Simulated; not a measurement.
# O2AgFe, RPBE with spin-orbit coupling: a self-consistent calculation at fixed positions

Program: an electronic-structure code (development build), plane waves with its own PAW datasets. The cell is a known structure type with other elements put in, then strained and with its atoms displaced. It was generated, and needn't be a real material.

## Input

Lengths are in Å, energies in eV and positions fractional. Keys for the starting density, mixing and convergence are left out.

```yaml
crystal:
  lattice:
    - [1.482848, 2.574959, -0.009468]
    - [-1.51012, 2.590705, -0.011466]
    - [0.013217, -1.746842, 6.19407]
  atoms:
    - { symbol: O, position: [0.113917, 0.132385, 0.376874] }
    - { symbol: O, position: [0.856697, 0.862201, 0.634157] }
    - { symbol: Ag, position: [0.001133, 0.005227, 0.990374] }
    - { symbol: Fe, position: [0.491746, 0.476021, 0.498627] }
kpoints:
  mp_grid: { grid: [7, 7, 3], shift: [0.0, 0.5, 0.5] }
magnetization:
  noncollinear: true
  spin_orbit: true
scf:
  occupations: { method: cold, width: 0.0376 }
hamiltonian:
  pseudopotentials: { kind: paw_fr }
  xc: rpbe
basis:
  ecutwfc: 420
```

## Result

- Free energy: -13222.3497 eV per cell, -3305.5874 eV per atom (its zero depends on the PAW datasets)
- Energy extrapolated to zero smearing: -13222.3497 eV per cell
- Valence electrons: 47
- k-points at the start of the run: 74
- Spin: spinor wavefunctions, with every site's spin moment under 0.01 μB

Electrons near each atom are the smooth valence density's integral over a sphere (radii in Å: O 0.95, Ag 1.40, Fe 1.40). The spheres may overlap, only waves up to 11 Å⁻¹ are summed, and the values aren't ionic charges.

| Atom | Electrons |
|---|---|
| O 1 | 5.72 |
| O 2 | 5.71 |
| Ag 3 | 17.95 |
| Fe 4 | 17.14 |

Long-wave Fourier components of the smooth valence density, as its integral over the cell times exp(-iG·r), in electrons:

| h k l | d, Å | Re | Im |
|---|---|---|---|
| 0 0 1 | 6.187 | -5.25 | 1.18 |
| 0 0 2 | 3.094 | 23.9 | 1.78 |
| 0 1 0 | 2.575 | 6.14 | -1.83 |
| 1 1 -1 | 2.561 | 6.99 | -2.21 |
| 1 0 0 | 2.552 | 6.18 | -0.11 |
| 0 1 -1 | 2.508 | 21.5 | 0.46 |
| 1 0 -1 | 2.486 | 21.2 | -0.24 |
| 1 1 0 | 2.483 | 20.0 | 1.53 |
| 1 1 -2 | 2.264 | 12.1 | -1.07 |
| 0 1 1 | 2.264 | 12.1 | 1.90 |
| 1 0 1 | 2.251 | 12.1 | 0.69 |
| 0 1 -2 | 2.136 | -4.86 | -3.03 |
| 1 0 -2 | 2.120 | -4.68 | -2.25 |
| 1 1 1 | 2.112 | -3.86 | -1.98 |

This state isn't known to be the ground state.
